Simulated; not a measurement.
# O2W, PBEsol with spin-orbit coupling: a self-consistent calculation at fixed positions

Program: an electronic-structure code (development build), plane waves with its own PAW datasets. The cell is a known structure type with other elements put in, at an estimated volume. It was generated, and needn't be a real material.

## Input

Lengths are in Å, energies in eV and positions fractional. Keys for the starting density, mixing and convergence are left out.

```yaml
crystal:
  lattice:
    - [0.0, 2.80059324, 0.0]
    - [2.80059324, 0.0, 0.0]
    - [1.40029662, 1.40029662, -3.45519043]
  atoms:
    - { symbol: O, position: [0.3333, 0.3333, 0.3334] }
    - { symbol: O, position: [0.6667, 0.6667, 0.6666] }
    - { symbol: W, position: [0.0, 0.0, 0.0], spin: 1, spin_axis: [0.35162, 0.35162, -0.8676] }
kpoints:
  mp_grid: { grid: [7, 7, 5], shift: [0.5, 0.5, 0.0] }
magnetization:
  noncollinear: true
  spin_orbit: true
scf:
  occupations: { method: fermi_dirac }
hamiltonian:
  pseudopotentials: { kind: paw_fr }
  xc: pbesol
basis:
  ecutwfc: 420
```

## Result

- Free energy: -11400.3065 eV per cell, -3800.1022 eV per atom (its zero depends on the PAW datasets)
- Energy extrapolated to zero smearing: -11400.2874 eV per cell
- Valence electrons: 26
- k-points at the start of the run: 72
- Spin: spinor wavefunctions, with every site's spin moment under 0.01 μB

Electrons near each atom are the smooth valence density's integral over a sphere (radii in Å: O 0.95, W 1.40). The spheres may overlap, only waves up to 11 Å⁻¹ are summed, and the values aren't ionic charges.

| Atom | Electrons |
|---|---|
| O 1 | 5.65 |
| O 2 | 5.65 |
| W 3 | 12.45 |

Long-wave Fourier components of the smooth valence density, as its integral over the cell times exp(-iG·r), in electrons:

| h k l | d, Å | Re | Im |
|---|---|---|---|
| 0 0 1 | 3.455 | 3.61 | 0.00 |
| 0 1 0 | 2.595 | 2.08 | 0.00 |
| 0 1 1 | 2.595 | 2.08 | 0.00 |
| 1 0 0 | 2.595 | 2.08 | 0.00 |
| 1 0 1 | 2.595 | 2.08 | 0.00 |
| 1 1 1 | 1.980 | 9.60 | 0.00 |
| 1 -1 0 | 1.980 | 9.60 | 0.00 |
| 0 1 -1 | 1.779 | 8.06 | 0.00 |
| 1 0 -1 | 1.779 | 8.06 | 0.00 |
| 0 1 2 | 1.779 | 8.06 | 0.00 |
| 1 0 2 | 1.779 | 8.06 | 0.00 |
| 0 0 2 | 1.728 | 0.59 | 0.00 |
| 1 1 0 | 1.718 | 0.31 | 0.00 |
| 1 -1 1 | 1.718 | 0.30 | 0.00 |

This state isn't known to be the ground state.
